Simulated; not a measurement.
# Rb4Se6, LDA: a self-consistent calculation at fixed positions

Program: an electronic-structure code (development build), plane waves with its own PAW datasets. The cell matches entry 1527165 of the Crystallography Open Database, at 0.972 times its volume per atom.

## Input

Lengths are in Å, energies in eV and positions fractional. Keys for the starting density, mixing and convergence are left out.

```yaml
crystal:
  lattice:
    - [3.8913172, 5.37829966, 0.0]
    - [3.8913172, -5.37829966, 0.0]
    - [0.0, 0.0, -7.9025044]
  atoms:
    - { symbol: Rb, position: [0.0982, 0.9018, 0.0481] }
    - { symbol: Rb, position: [0.9018, 0.0982, 0.5481] }
    - { symbol: Se, position: [0.7883, 0.2117, 0.0] }
    - { symbol: Se, position: [0.2117, 0.7883, 0.5] }
    - { symbol: Se, position: [0.0736, 0.4014, 0.1727] }
    - { symbol: Se, position: [0.9264, 0.5986, 0.6727] }
    - { symbol: Se, position: [0.5986, 0.9264, 0.1727] }
    - { symbol: Se, position: [0.4014, 0.0736, 0.6727] }
    - { symbol: Rb, position: [0.5777, 0.4223, 0.3295] }
    - { symbol: Rb, position: [0.4223, 0.5777, 0.8295] }
kpoints:
  mp_grid: { grid: [3, 3, 3], shift: [0.0, 0.0, 0.0] }
magnetization:
  spin_polarized: false
scf:
  occupations: { method: fermi_dirac, width: 0.0111 }
  lower_state_search: "off"
hamiltonian:
  pseudopotentials: { kind: paw }
  xc: lda
basis:
  ecutwfc: 420
```

## Result

- Free energy: -44990.6035 eV per cell, -4499.0603 eV per atom (its zero depends on the PAW datasets)
- Energy extrapolated to zero smearing: -44990.6035 eV per cell
- Valence electrons: 132
- k-points at the start of the run: 8
- Spin: not polarised

Electrons near each atom are the smooth valence density's integral over a sphere (radii in Å: Rb 1.40, Se 1.40). The spheres may overlap, only waves up to 11 Å⁻¹ are summed, and the values aren't ionic charges.

| Atom | Electrons |
|---|---|
| Rb 1 | 7.46 |
| Rb 2 | 7.46 |
| Se 3 | 15.00 |
| Se 4 | 15.00 |
| Se 5 | 15.01 |
| Se 6 | 15.01 |
| Se 7 | 15.01 |
| Se 8 | 15.01 |
| Rb 9 | 7.44 |
| Rb 10 | 7.44 |

Long-wave Fourier components of the smooth valence density, as its integral over the cell times exp(-iG·r), in electrons:

| h k l | d, Å | Re | Im |
|---|---|---|---|
| 0 1 0 | 6.305 | 8.36 | 0.00 |
| 1 0 0 | 6.305 | 8.36 | 0.00 |
| 1 -1 0 | 5.378 | -39.1 | 0.00 |
| 0 1 1 | 4.929 | -6.34 | -18.0 |
| 0 1 -1 | 4.929 | 6.34 | -18.0 |
| 1 0 1 | 4.929 | 6.34 | 18.0 |
| 1 0 -1 | 4.929 | -6.34 | 18.0 |
| 1 -1 1 | 4.446 | 29.2 | 28.0 |
| 1 -1 -1 | 4.446 | -29.2 | 28.0 |
| 0 0 2 | 3.951 | -0.34 | -38.8 |
| 1 1 0 | 3.891 | -3.10 | 0.00 |
| 0 1 2 | 3.348 | 15.2 | -12.8 |
| 0 1 -2 | 3.348 | 15.2 | 12.8 |
| 1 0 2 | 3.348 | 15.2 | -12.8 |

This state isn't known to be the ground state.
